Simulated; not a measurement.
# Si2Rh4Ce2, PBE +U: a self-consistent calculation at fixed positions

Program: an electronic-structure code (development build), plane waves with its own PAW datasets. The cell matches entry 1533784 of the Crystallography Open Database, at 0.993 times its volume per atom.

## Input

Lengths are in Å, energies in eV and positions fractional. Keys for the starting density, mixing and convergence are left out.

```yaml
crystal:
  lattice:
    - [2.01581239, 8.84377642, 0.0]
    - [2.01581239, -8.84377642, 0.0]
    - [0.0, 0.0, -4.05776205]
  atoms:
    - { symbol: Si, position: [0.3203, 0.6797, 0.75] }
    - { symbol: Si, position: [0.6797, 0.3203, 0.25] }
    - { symbol: Rh, position: [0.75019, 0.24981, 0.75], spin: 1.0 }
    - { symbol: Rh, position: [0.24981, 0.75019, 0.25], spin: -1.0 }
    - { symbol: Ce, position: [0.09897, 0.90103, 0.75], spin: 1.0 }
    - { symbol: Ce, position: [0.90103, 0.09897, 0.25], spin: -1.0 }
    - { symbol: Rh, position: [0.45339, 0.54661, 0.75], spin: 1.0 }
    - { symbol: Rh, position: [0.54661, 0.45339, 0.25], spin: -1.0 }
kpoints:
  mp_grid: { grid: [5, 5, 5], shift: [0.0, 0.0, 0.0] }
magnetization:
  spin_polarized: true
scf:
  occupations: { method: fermi_dirac }
hamiltonian:
  pseudopotentials: { kind: paw }
  xc: pbe
  hubbard:
    projectors: all-electron-ortho-atomic
    sites: [{ species: Ce, l: f, u: 6.96, j: 0.67 }]
basis:
  ecutwfc: 420
```

## Result

- Free energy: -40040.4113 eV per cell, -5005.0514 eV per atom (its zero depends on the PAW datasets)
- Energy extrapolated to zero smearing: -40040.3459 eV per cell
- Valence electrons: 100
- k-points at the start of the run: 27
- Spin: collinear
- Total spin moment of the cell: about 0.0 μB

Electrons near each atom are the smooth valence density's integral over a sphere (radii in Å: Si 1.40, Rh 1.40, Ce 1.40). The spheres may overlap, only waves up to 11 Å⁻¹ are summed, and the values aren't ionic charges. The spin moments are the program's own, from other spheres that don't overlap.

| Atom | Electrons | Spin moment, μB |
|---|---|---|
| Si 1 | 4.04 | 0.00 |
| Si 2 | 4.04 | 0.00 |
| Rh 3 | 16.62 | 0.00 |
| Rh 4 | 16.62 | 0.00 |
| Ce 5 | 9.36 | 0.98 |
| Ce 6 | 9.36 | -0.98 |
| Rh 7 | 16.47 | 0.01 |
| Rh 8 | 16.47 | -0.01 |

Long-wave Fourier components of the smooth valence density, as its integral over the cell times exp(-iG·r), in electrons:

| h k l | d, Å | Re | Im |
|---|---|---|---|
| 1 -1 0 | 8.844 | -2.95 | 0.00 |
| 2 -2 0 | 4.422 | 25.0 | 0.00 |
| 0 1 0 | 3.931 | -15.6 | 0.00 |
| 1 0 0 | 3.931 | -15.6 | 0.00 |
| 1 -1 1 | 3.688 | -4.88 | 0.00 |
| 1 -1 -1 | 3.688 | 4.88 | 0.00 |
| 1 -2 0 | 3.328 | -15.3 | 0.00 |
| 2 -1 0 | 3.328 | -15.3 | 0.00 |
| 2 -2 1 | 2.990 | -12.0 | 0.00 |
| 2 -2 -1 | 2.990 | 12.0 | 0.00 |
| 3 -3 0 | 2.948 | -30.7 | 0.00 |
| 0 1 1 | 2.823 | 8.03 | 0.00 |
| 0 1 -1 | 2.823 | -8.03 | 0.00 |
| 1 0 1 | 2.823 | -8.03 | 0.00 |

This state isn't known to be the ground state. An open f shell has many self-consistent states, and a run often ends in a higher one.
